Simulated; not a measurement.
# N8Si6, PBE: a self-consistent calculation at fixed positions

Program: an electronic-structure code (development build), plane waves with its own PAW datasets. The cell matches entry 1001247 of the Crystallography Open Database, at 1.020 times its volume per atom.

## Input

Lengths are in Å, energies in eV and positions fractional. Keys for the starting density, mixing and convergence are left out.

```yaml
crystal:
  lattice:
    - [7.677975, 0.0, 0.0]
    - [-3.838987, 6.649322, 0.0]
    - [0.0, 0.0, 2.937627]
  atoms:
    - { symbol: "N", position: [0.3333, 0.6667, 0.25] }
    - { symbol: "N", position: [0.6666, 0.3333, 0.75] }
    - { symbol: "N", position: [0.3399, 0.0357, 0.25] }
    - { symbol: "N", position: [0.3042, 0.3399, 0.75] }
    - { symbol: "N", position: [0.9643, 0.3042, 0.25] }
    - { symbol: "N", position: [0.6601, 0.9643, 0.75] }
    - { symbol: "N", position: [0.6958, 0.6601, 0.25] }
    - { symbol: "N", position: [0.0357, 0.6958, 0.75] }
    - { symbol: Si, position: [0.1842, 0.7704, 0.25] }
    - { symbol: Si, position: [0.4138, 0.1842, 0.75] }
    - { symbol: Si, position: [0.2296, 0.4138, 0.25] }
    - { symbol: Si, position: [0.8158, 0.2296, 0.75] }
    - { symbol: Si, position: [0.5862, 0.8158, 0.25] }
    - { symbol: Si, position: [0.7704, 0.5862, 0.75] }
kpoints:
  mp_grid: { grid: [3, 3, 6], shift: [0.0, 0.0, 0.5] }
magnetization:
  spin_polarized: false
scf:
  occupations: { method: fermi_dirac }
  lower_state_search: "off"
hamiltonian:
  pseudopotentials: { kind: paw }
  xc: pbe
basis:
  ecutwfc: 420
```

## Result

- Free energy: -6901.3846 eV per cell, -492.9560 eV per atom (its zero depends on the PAW datasets)
- Energy extrapolated to zero smearing: -6901.3846 eV per cell
- Valence electrons: 64
- k-points at the start of the run: 15
- Spin: not polarised

Electrons near each atom are the smooth valence density's integral over a sphere (radii in Å: N 1.02, Si 1.40). The spheres may overlap, only waves up to 11 Å⁻¹ are summed, and the values aren't ionic charges.

| Atom | Electrons |
|---|---|
| N 1 | 5.46 |
| N 2 | 5.46 |
| N 3 | 5.27 |
| N 4 | 5.27 |
| N 5 | 5.27 |
| N 6 | 5.27 |
| N 7 | 5.27 |
| N 8 | 5.27 |
| Si 9 | 5.50 |
| Si 10 | 5.50 |
| Si 11 | 5.50 |
| Si 12 | 5.50 |
| Si 13 | 5.50 |
| Si 14 | 5.50 |

Long-wave Fourier components of the smooth valence density, as its integral over the cell times exp(-iG·r), in electrons:

| h k l | d, Å | Re | Im |
|---|---|---|---|
| 0 1 0 | 6.649 | -5.60 | 0.00 |
| 1 0 0 | 6.649 | -5.60 | 0.00 |
| 1 -1 0 | 6.649 | -5.60 | 0.00 |
| 1 1 0 | 3.839 | -5.05 | 0.00 |
| 1 -2 0 | 3.839 | -5.05 | 0.00 |
| 2 -1 0 | 3.839 | -5.05 | 0.01 |
| 0 2 0 | 3.325 | -8.93 | 0.00 |
| 2 0 0 | 3.325 | -8.93 | 0.00 |
| 2 -2 0 | 3.325 | -8.93 | 0.00 |
| 0 1 1 | 2.687 | 5.44 | 0.00 |
| 0 1 -1 | 2.687 | -5.44 | 0.00 |
| 1 0 1 | 2.687 | -5.44 | 0.00 |
| 1 0 -1 | 2.687 | 5.44 | 0.00 |
| 1 -1 1 | 2.687 | 5.44 | 0.00 |

This state isn't known to be the ground state.
